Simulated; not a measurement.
# Nd2Ru4, PBE: a self-consistent calculation at fixed positions

Program: an electronic-structure code (development build), plane waves with its own PAW datasets. The cell is a known structure type with other elements put in, at an estimated volume. It was generated, and needn't be a real material.

## Input

Lengths are in Å, energies in eV and positions fractional. Keys for the starting density, mixing and convergence are left out.

```yaml
crystal:
  lattice:
    - [0.0, 3.77364236, 3.77364236]
    - [3.77364236, 0.0, 3.77364236]
    - [3.77364236, 3.77364236, 0.0]
  atoms:
    - { symbol: Nd, position: [0.0, 0.0, 0.0] }
    - { symbol: Nd, position: [0.25, 0.25, 0.25] }
    - { symbol: Ru, position: [0.625, 0.625, 0.625] }
    - { symbol: Ru, position: [0.125, 0.625, 0.625] }
    - { symbol: Ru, position: [0.625, 0.625, 0.125] }
    - { symbol: Ru, position: [0.625, 0.125, 0.625] }
kpoints:
  mp_grid: { grid: [4, 4, 4], shift: [0.0, 0.0, 0.0] }
magnetization:
  spin_polarized: true
scf:
  occupations: { method: fermi_dirac }
hamiltonian:
  pseudopotentials: { kind: paw }
  xc: pbe
basis:
  ecutwfc: 420
```

## Result

- Free energy: -38177.6039 eV per cell, -6362.9340 eV per atom (its zero depends on the PAW datasets)
- Energy extrapolated to zero smearing: -38177.3622 eV per cell
- Valence electrons: 92
- k-points at the start of the run: 36 (the crystal's symmetry wasn't imposed)
- Spin: collinear
- Total spin moment of the cell: about 5.1 μB

Electrons near each atom are the smooth valence density's integral over a sphere (radii in Å: Nd 1.40, Ru 1.40). The spheres may overlap, only waves up to 11 Å⁻¹ are summed, and the values aren't ionic charges. The spin moments are the program's own, from other spheres that don't overlap.

| Atom | Electrons | Spin moment, μB |
|---|---|---|
| Nd 1 | 11.72 | 3.10 |
| Nd 2 | 11.72 | 3.10 |
| Ru 3 | 15.27 | -0.34 |
| Ru 4 | 15.27 | -0.34 |
| Ru 5 | 15.27 | -0.34 |
| Ru 6 | 15.27 | -0.34 |

Long-wave Fourier components of the smooth valence density, as its integral over the cell times exp(-iG·r), in electrons:

| h k l | d, Å | Re | Im |
|---|---|---|---|
| 1 1 1 | 4.357 | -8.13 | -8.13 |
| 0 0 1 | 4.357 | -8.13 | 8.13 |
| 0 1 0 | 4.357 | -8.13 | 8.13 |
| 1 0 0 | 4.357 | -8.13 | 8.13 |
| 1 1 2 | 2.668 | 11.0 | 0.00 |
| 1 2 1 | 2.668 | 11.0 | 0.00 |
| 1 -1 0 | 2.668 | 11.0 | 0.00 |
| 2 1 1 | 2.668 | 11.0 | 0.00 |
| 0 1 -1 | 2.668 | 11.0 | 0.00 |
| 1 0 -1 | 2.668 | 11.0 | 0.00 |
| 0 2 1 | 2.276 | 14.2 | 14.2 |
| 1 2 0 | 2.276 | 14.2 | 14.2 |
| 1 2 2 | 2.276 | 14.2 | -14.2 |
| 2 0 1 | 2.276 | 14.2 | 14.2 |

This state isn't known to be the ground state. An open f shell has many self-consistent states, and a run often ends in a higher one.
